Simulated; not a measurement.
# InAg3CoO2H2, BLYP: a self-consistent calculation at fixed positions

Program: an electronic-structure code (development build), plane waves with its own PAW datasets. The cell is a stack of two films. It was generated, and needn't be a real material.

## Input

Lengths are in Å, energies in eV and positions fractional. Keys for the starting density, mixing and convergence are left out.

```yaml
crystal:
  lattice:
    - [4.489146, 0.022349, 0.034603]
    - [0.028908, 5.802389, -0.136372]
    - [0.03619, -0.110265, 4.614226]
  atoms:
    - { symbol: In, position: [0.074853, 0.501955, 0.147605] }
    - { symbol: Ag, position: [0.56392, 0.26091, 0.460638] }
    - { symbol: Ag, position: [0.560528, 0.75631, 0.452273] }
    - { symbol: Ag, position: [0.057944, 0.006667, 0.163532] }
    - { symbol: Co, position: [0.502032, 0.123538, 0.79139] }
    - { symbol: O, position: [0.705043, 0.45559, 0.79138] }
    - { symbol: O, position: [0.263054, 0.795134, 0.809734] }
    - { symbol: H, position: [0.916842, 0.474343, 0.803719] }
    - { symbol: H, position: [0.075764, 0.782425, 0.797691] }
kpoints:
  mp_grid: { grid: [4, 3, 4], shift: [0.5, 0.5, 0.0] }
magnetization:
  spin_polarized: false
scf:
  occupations: { method: fermi_dirac }
  lower_state_search: "off"
hamiltonian:
  pseudopotentials: { kind: paw }
  xc: blyp
basis:
  ecutwfc: 420
```

## Result

- Free energy: -34723.4105 eV per cell, -3858.1567 eV per atom (its zero depends on the PAW datasets)
- Energy extrapolated to zero smearing: -34723.3050 eV per cell
- Valence electrons: 101
- k-points at the start of the run: 24
- Spin: not polarised

Electrons near each atom are the smooth valence density's integral over a sphere (radii in Å: In 1.40, Ag 1.40, Co 1.39, O 0.95, H 0.66). The spheres may overlap, only waves up to 11 Å⁻¹ are summed, and the values aren't ionic charges.

| Atom | Electrons |
|---|---|
| In 1 | 11.53 |
| Ag 2 | 19.42 |
| Ag 3 | 18.13 |
| Ag 4 | 18.12 |
| Co 5 | 18.27 |
| O 6 | 5.89 |
| O 7 | 5.97 |
| H 8 | 1.16 |
| H 9 | 1.46 |

Long-wave Fourier components of the smooth valence density, as its integral over the cell times exp(-iG·r), in electrons:

| h k l | d, Å | Re | Im |
|---|---|---|---|
| 0 1 0 | 5.797 | 12.1 | -6.92 |
| 0 0 1 | 4.610 | -8.58 | -4.34 |
| 1 0 0 | 4.489 | -20.8 | 1.91 |
| 0 1 -1 | 3.695 | -1.98 | -1.66 |
| 1 1 0 | 3.567 | 3.35 | 1.99 |
| 1 -1 0 | 3.531 | -9.44 | -16.6 |
| 0 1 1 | 3.527 | 10.0 | -0.45 |
| 1 0 1 | 3.242 | 26.4 | -37.9 |
| 1 0 -1 | 3.191 | 34.8 | 8.11 |
| 0 2 0 | 2.899 | -4.67 | -6.13 |
| 1 -1 1 | 2.861 | 11.8 | -21.8 |
| 1 1 -1 | 2.844 | 6.83 | 7.07 |
| 1 1 1 | 2.799 | -4.34 | -6.35 |
| 1 -1 -1 | 2.749 | -15.2 | 14.0 |

This state isn't known to be the ground state.
